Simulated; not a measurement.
# C4O4, r2SCAN: a self-consistent calculation at fixed positions

Program: an electronic-structure code (development build), plane waves with its own PAW datasets. The cell is strained, with displaced atoms. It was generated, and needn't be a real material.

## Input

Lengths are in Å, energies in eV and positions fractional. Keys for the starting density, mixing and convergence are left out.

```yaml
crystal:
  lattice:
    - [5.6980435, 0.01671113, 0.00771083]
    - [0.01671113, 5.54879314, 0.02932598]
    - [0.00771083, 0.02932598, 5.612597]
  atoms:
    - { symbol: C, position: [0.92326645, 0.95688816, 0.93713876] }
    - { symbol: C, position: [0.53534653, 0.05188083, 0.43973918] }
    - { symbol: C, position: [0.48512502, 0.51970279, 0.05979169] }
    - { symbol: C, position: [0.03111584, 0.47902419, 0.54394938] }
    - { symbol: O, position: [0.05780986, 0.07155979, 0.08580579] }
    - { symbol: O, position: [0.42253353, 0.94358378, 0.55027712] }
    - { symbol: O, position: [0.56518738, 0.44428229, 0.91439353] }
    - { symbol: O, position: [0.95766723, 0.56716486, 0.42324999] }
kpoints:
  mp_grid: { grid: [3, 3, 3], shift: [0.0, 0.5, 0.0] }
magnetization:
  spin_polarized: false
scf:
  occupations: { method: fermi_dirac }
  lower_state_search: "off"
hamiltonian:
  pseudopotentials: { kind: paw }
  xc: r2scan
basis:
  ecutwfc: 500
```

## Result

- Free energy: -3267.3131 eV per cell, -408.4141 eV per atom (its zero depends on the PAW datasets)
- Energy extrapolated to zero smearing: -3267.3131 eV per cell
- Valence electrons: 40
- k-points at the start of the run: 14
- Spin: not polarised

Electrons near each atom are the smooth valence density's integral over a sphere (radii in Å: C 1.06, O 0.95). The spheres may overlap, only waves up to 11 Å⁻¹ are summed, and the values aren't ionic charges.

| Atom | Electrons |
|---|---|
| C 1 | 3.84 |
| C 2 | 5.07 |
| C 3 | 5.37 |
| C 4 | 6.00 |
| O 5 | 5.70 |
| O 6 | 6.13 |
| O 7 | 6.24 |
| O 8 | 6.46 |

Long-wave Fourier components of the smooth valence density, as its integral over the cell times exp(-iG·r), in electrons:

| h k l | d, Å | Re | Im |
|---|---|---|---|
| 1 0 0 | 5.698 | 0.17 | 0.34 |
| 0 0 1 | 5.612 | -0.87 | -1.14 |
| 0 1 0 | 5.548 | -0.44 | -0.40 |
| 1 0 1 | 4.004 | -1.30 | -2.35 |
| 1 0 -1 | 3.993 | 0.25 | 6.53 |
| 1 1 0 | 3.987 | -0.26 | -3.38 |
| 0 1 1 | 3.967 | -0.66 | -5.38 |
| 1 -1 0 | 3.963 | -0.27 | -4.80 |
| 0 1 -1 | 3.925 | -0.31 | -3.59 |
| 1 1 1 | 3.265 | 21.0 | 1.03 |
| 1 -1 -1 | 3.246 | 22.3 | 1.27 |
| 1 1 -1 | 3.236 | 21.5 | -1.89 |
| 1 -1 1 | 3.229 | 22.8 | 1.03 |
| 2 0 0 | 2.849 | 18.8 | 0.03 |

This state isn't known to be the ground state.
